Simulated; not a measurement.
# Pr4Ge2S10, a composed functional: a self-consistent calculation at fixed positions

Program: an electronic-structure code (development build), plane waves with its own PAW datasets. The cell is a known structure type with other elements put in, then strained and with its atoms displaced. It was generated, and needn't be a real material.

## Input

Lengths are in Å, energies in eV and positions fractional. Keys for the starting density, mixing and convergence are left out.

```yaml
crystal:
  lattice:
    - [8.023924, 0.234008, 0.051428]
    - [0.335607, 10.979434, 0.026658]
    - [0.025954, 0.00938, 3.856124]
  atoms:
    - { symbol: Pr, position: [0.426775, 0.172488, 0.525024] }
    - { symbol: Pr, position: [0.571616, 0.825603, 0.510413] }
    - { symbol: Pr, position: [0.936564, 0.334781, 0.49542] }
    - { symbol: Pr, position: [0.061242, 0.669911, 0.486521] }
    - { symbol: Ge, position: [0.994006, 0.001051, 0.99419] }
    - { symbol: Ge, position: [0.493967, 0.500105, 0.989008] }
    - { symbol: S, position: [0.817518, 0.073452, 0.494513] }
    - { symbol: S, position: [0.18809, 0.926315, 0.496883] }
    - { symbol: S, position: [0.308159, 0.424907, 0.496453] }
    - { symbol: S, position: [0.694134, 0.575751, 0.497414] }
    - { symbol: S, position: [0.146433, 0.199727, 0.996063] }
    - { symbol: S, position: [0.857552, 0.797665, 0.99198] }
    - { symbol: S, position: [0.648716, 0.297715, 0.98801] }
    - { symbol: S, position: [0.35218, 0.699144, 0.994128] }
    - { symbol: S, position: [0.502463, 0.001019, 0.022492] }
    - { symbol: S, position: [0.999378, 0.49779, 0.982671] }
kpoints:
  mp_grid: { grid: [3, 2, 5], shift: [0.0, 0.5, 0.0] }
magnetization:
  spin_polarized: false
scf:
  occupations: { method: fermi_dirac }
  lower_state_search: "off"
hamiltonian:
  pseudopotentials: { kind: paw }
  xc:
    exchange: { pbe: { weight: 1.0, kappa: 1.007, mu: 0.1309 } }
    correlation: lda
basis:
  ecutwfc: 420
```

## Result

- Free energy: -45236.2075 eV per cell, -2827.2630 eV per atom (its zero depends on the PAW datasets)
- Energy extrapolated to zero smearing: -45235.3431 eV per cell
- Valence electrons: 140
- k-points at the start of the run: 15
- Spin: not polarised

Electrons near each atom are the smooth valence density's integral over a sphere (radii in Å: Pr 1.40, Ge 1.40, S 1.32). The spheres may overlap, only waves up to 11 Å⁻¹ are summed, and the values aren't ionic charges.

| Atom | Electrons |
|---|---|
| Pr 1 | 10.39 |
| Pr 2 | 10.39 |
| Pr 3 | 10.41 |
| Pr 4 | 10.40 |
| Ge 5 | 12.77 |
| Ge 6 | 12.75 |
| S 7 | 5.30 |
| S 8 | 5.26 |
| S 9 | 5.29 |
| S 10 | 5.27 |
| S 11 | 5.38 |
| S 12 | 5.40 |
| S 13 | 5.33 |
| S 14 | 5.35 |
| S 15 | 5.46 |
| S 16 | 5.47 |

Long-wave Fourier components of the smooth valence density, as its integral over the cell times exp(-iG·r), in electrons:

| h k l | d, Å | Re | Im |
|---|---|---|---|
| 0 1 0 | 10.965 | -0.75 | 0.07 |
| 1 0 0 | 8.012 | 1.27 | 0.03 |
| 1 1 0 | 6.661 | 5.91 | 0.66 |
| 1 -1 0 | 6.293 | 8.56 | 0.59 |
| 0 2 0 | 5.482 | 8.73 | -0.23 |
| 1 2 0 | 4.656 | -6.17 | 0.28 |
| 1 -2 0 | 4.404 | 7.57 | -0.22 |
| 2 0 0 | 4.006 | 35.0 | 2.11 |
| 0 0 1 | 3.856 | -0.78 | 2.21 |
| 2 1 0 | 3.837 | 10.0 | -0.01 |
| 2 -1 0 | 3.693 | -10.6 | -0.53 |
| 0 3 0 | 3.655 | 0.43 | -1.24 |
| 0 1 1 | 3.642 | 1.40 | -0.54 |
| 0 1 -1 | 3.633 | -0.48 | -0.16 |

This state isn't known to be the ground state.
